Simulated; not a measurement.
# As6Se8, r2SCAN: a self-consistent calculation at fixed positions

Program: an electronic-structure code (development build), plane waves with its own PAW datasets. The cell is a known structure type with other elements put in, then strained and with its atoms displaced. It was generated, and needn't be a real material.

## Input

Lengths are in Å, energies in eV and positions fractional. Keys for the starting density, mixing and convergence are left out.

```yaml
crystal:
  lattice:
    - [5.031499, 2.835543, 3.890493]
    - [-4.997959, 2.7631, 3.901074]
    - [-0.045967, -5.685481, 3.95981]
  atoms:
    - { symbol: As, position: [0.226012, 0.41826, 0.550301] }
    - { symbol: As, position: [0.545329, 0.223898, 0.409692] }
    - { symbol: As, position: [0.411329, 0.549445, 0.225047] }
    - { symbol: As, position: [0.782059, 0.590665, 0.454804] }
    - { symbol: As, position: [0.455376, 0.777326, 0.586706] }
    - { symbol: As, position: [0.59424, 0.454807, 0.786559] }
    - { symbol: Se, position: [0.379835, 0.126464, 0.744968] }
    - { symbol: Se, position: [0.742693, 0.384124, 0.123359] }
    - { symbol: Se, position: [0.129174, 0.735583, 0.377027] }
    - { symbol: Se, position: [0.609887, 0.874979, 0.258399] }
    - { symbol: Se, position: [0.255988, 0.61627, 0.874647] }
    - { symbol: Se, position: [0.869171, 0.254563, 0.615823] }
    - { symbol: Se, position: [0.208859, 0.215654, 0.212336] }
    - { symbol: Se, position: [0.783936, 0.793899, 0.790573] }
kpoints:
  mp_grid: { grid: [3, 3, 3], shift: [0.0, 0.5, 0.0] }
magnetization:
  spin_polarized: false
scf:
  occupations: { method: gaussian, width: 0.0824 }
  lower_state_search: "off"
hamiltonian:
  pseudopotentials: { kind: paw }
  xc: r2scan
basis:
  ecutwfc: 500
```

## Result

- Free energy: -73008.0312 eV per cell, -5214.8594 eV per atom (its zero depends on the PAW datasets)
- Energy extrapolated to zero smearing: -73008.0187 eV per cell
- Valence electrons: 218
- k-points at the start of the run: 14
- Spin: not polarised

Electrons near each atom are the smooth valence density's integral over a sphere (radii in Å: As 1.40, Se 1.40). The spheres may overlap, only waves up to 11 Å⁻¹ are summed, and the values aren't ionic charges.

| Atom | Electrons |
|---|---|
| As 1 | 13.93 |
| As 2 | 13.93 |
| As 3 | 13.97 |
| As 4 | 13.90 |
| As 5 | 13.94 |
| As 6 | 13.93 |
| Se 7 | 14.94 |
| Se 8 | 14.96 |
| Se 9 | 14.98 |
| Se 10 | 14.98 |
| Se 11 | 14.96 |
| Se 12 | 14.93 |
| Se 13 | 14.87 |
| Se 14 | 14.88 |

Long-wave Fourier components of the smooth valence density, as its integral over the cell times exp(-iG·r), in electrons:

| h k l | d, Å | Re | Im |
|---|---|---|---|
| 1 0 0 | 6.955 | -40.5 | -0.15 |
| 0 0 1 | 6.927 | -38.6 | -0.43 |
| 0 1 0 | 6.909 | -40.6 | 0.62 |
| 1 -1 0 | 5.014 | 1.73 | 1.77 |
| 1 0 -1 | 4.957 | 4.73 | 0.23 |
| 0 1 -1 | 4.896 | 2.61 | -1.44 |
| 0 1 1 | 4.888 | -2.68 | 0.26 |
| 1 0 1 | 4.861 | -4.22 | 0.54 |
| 1 1 0 | 4.797 | -3.13 | 0.26 |
| 1 -1 -1 | 4.087 | 12.3 | -2.70 |
| 1 -1 1 | 4.037 | 12.6 | -0.07 |
| 1 1 -1 | 3.971 | 11.9 | -0.81 |
| 1 1 1 | 3.917 | 11.7 | -1.01 |
| 2 0 0 | 3.478 | -36.3 | -0.34 |

This state isn't known to be the ground state.
